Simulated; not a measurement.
# Bi2SiZnSe4, r2SCAN: a self-consistent calculation at fixed positions

Program: an electronic-structure code (development build), plane waves with its own PAW datasets. The cell is a known structure type with other elements put in, then strained and with its atoms displaced. It was generated, and needn't be a real material.

## Input

Lengths are in Å, energies in eV and positions fractional. Keys for the starting density, mixing and convergence are left out.

```yaml
crystal:
  lattice:
    - [-0.107003, 5.968347, -0.013718]
    - [6.035013, -0.107003, 0.089617]
    - [2.875787, 2.944176, -5.822674]
  atoms:
    - { symbol: Bi, position: [0.240993, 0.761542, 0.520648] }
    - { symbol: Bi, position: [0.774602, 0.248534, 0.492149] }
    - { symbol: Si, position: [0.497801, 0.484607, 0.016502] }
    - { symbol: Zn, position: [0.007109, 0.973944, 0.007231] }
    - { symbol: Se, position: [0.304597, 0.363819, 0.753894] }
    - { symbol: Se, position: [0.647201, 0.132135, 0.270004] }
    - { symbol: Se, position: [0.89674, 0.891032, 0.731271] }
    - { symbol: Se, position: [0.125934, 0.626505, 0.22598] }
kpoints:
  mp_grid: { grid: [4, 4, 3], shift: [0.5, 0.5, 0.5] }
magnetization:
  spin_polarized: false
scf:
  occupations: { method: fermi_dirac }
  lower_state_search: "off"
hamiltonian:
  pseudopotentials: { kind: paw }
  xc: r2scan
basis:
  ecutwfc: 500
```

## Result

- Free energy: -50694.4808 eV per cell, -6336.8101 eV per atom (its zero depends on the PAW datasets)
- Energy extrapolated to zero smearing: -50694.4156 eV per cell
- Valence electrons: 110
- k-points at the start of the run: 24
- Spin: not polarised

Electrons near each atom are the smooth valence density's integral over a sphere (radii in Å: Bi 1.40, Si 1.40, Zn 1.40, Se 1.40). The spheres may overlap, only waves up to 11 Å⁻¹ are summed, and the values aren't ionic charges.

| Atom | Electrons |
|---|---|
| Bi 1 | 13.06 |
| Bi 2 | 13.13 |
| Si 3 | 2.88 |
| Zn 4 | 11.25 |
| Se 5 | 15.18 |
| Se 6 | 15.34 |
| Se 7 | 15.39 |
| Se 8 | 15.24 |

Long-wave Fourier components of the smooth valence density, as its integral over the cell times exp(-iG·r), in electrons:

| h k l | d, Å | Re | Im |
|---|---|---|---|
| 0 0 1 | 5.859 | -11.9 | 0.42 |
| 0 1 0 | 5.428 | 9.98 | -0.71 |
| 1 0 1 | 5.324 | 14.6 | 0.09 |
| 1 0 0 | 5.308 | 18.1 | -4.17 |
| 0 1 1 | 5.298 | 2.01 | 4.82 |
| 1 -1 0 | 4.318 | -10.1 | 3.61 |
| 1 1 1 | 4.168 | -8.13 | -3.50 |
| 1 -1 1 | 3.517 | 24.1 | 43.1 |
| 1 -1 -1 | 3.437 | 29.1 | -47.2 |
| 1 1 0 | 3.425 | 27.4 | 44.9 |
| 1 1 2 | 3.368 | 31.0 | -46.6 |
| 0 1 -1 | 3.324 | 3.49 | 1.30 |
| 1 0 2 | 3.273 | -2.37 | -4.27 |
| 1 0 -1 | 3.262 | 0.27 | -7.62 |

This state isn't known to be the ground state.
